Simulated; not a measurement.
# Ag2Mg2As2, PBE: a self-consistent calculation at fixed positions

Program: an electronic-structure code (development build), plane waves with its own PAW datasets. The cell is strained, with displaced atoms. It was generated, and needn't be a real material.

## Input

Lengths are in Å, energies in eV and positions fractional. Keys for the starting density, mixing and convergence are left out.

```yaml
crystal:
  lattice:
    - [-3.090315, 6.182689, 3.093837]
    - [3.092361, 0.005291, 3.085301]
    - [3.088249, 3.085611, 0.009402]
  atoms:
    - { symbol: Ag, position: [0.114057, 0.426175, 0.210838] }
    - { symbol: Ag, position: [0.623131, 0.82635, 0.285743] }
    - { symbol: Mg, position: [0.016864, 0.076206, 0.923395] }
    - { symbol: Mg, position: [0.485424, 0.483541, 0.007799] }
    - { symbol: As, position: [0.246685, 0.75015, 0.526058] }
    - { symbol: As, position: [0.763928, 0.22165, 0.540901] }
kpoints:
  mp_grid: { grid: [3, 5, 5], shift: [0.0, 0.5, 0.5] }
magnetization:
  spin_polarized: false
scf:
  occupations: { method: fermi_dirac }
  lower_state_search: "off"
hamiltonian:
  pseudopotentials: { kind: paw }
  xc: pbe
basis:
  ecutwfc: 420
```

## Result

- Free energy: -28741.8711 eV per cell, -4790.3118 eV per atom (its zero depends on the PAW datasets)
- Energy extrapolated to zero smearing: -28741.8605 eV per cell
- Valence electrons: 88
- k-points at the start of the run: 38
- Spin: not polarised

Electrons near each atom are the smooth valence density's integral over a sphere (radii in Å: Ag 1.40, Mg 1.40, As 1.40). The spheres may overlap, only waves up to 11 Å⁻¹ are summed, and the values aren't ionic charges.

| Atom | Electrons |
|---|---|
| Ag 1 | 18.41 |
| Ag 2 | 18.24 |
| Mg 3 | 9.05 |
| Mg 4 | 8.95 |
| As 5 | 14.16 |
| As 6 | 14.12 |

Long-wave Fourier components of the smooth valence density, as the integral over the cell of the density times exp(-iG·r), in electrons:

| h k l | d, Å | Re | Im |
|---|---|---|---|
| 1 0 0 | 7.137 | 2.16 | -1.08 |
| 0 1 1 | 3.728 | 0.64 | 1.30 |
| 1 0 1 | 3.717 | 2.81 | -1.96 |
| 0 1 0 | 3.717 | -5.02 | 2.17 |
| 1 1 1 | 3.570 | -8.24 | 31.9 |
| 2 0 0 | 3.568 | -5.04 | -26.8 |
| 1 -1 0 | 3.562 | -8.55 | 31.8 |
| 0 0 1 | 3.556 | -7.26 | -19.5 |
| 1 -1 -1 | 3.090 | 8.99 | 0.32 |
| 2 0 1 | 3.087 | 8.88 | -4.89 |
| 1 1 0 | 3.083 | 8.72 | -2.26 |
| 2 1 1 | 2.837 | -0.78 | -3.16 |
| 2 -1 0 | 2.834 | -10.7 | 7.48 |
| 1 0 -1 | 2.828 | 2.40 | -8.21 |

This state isn't known to be the ground state.
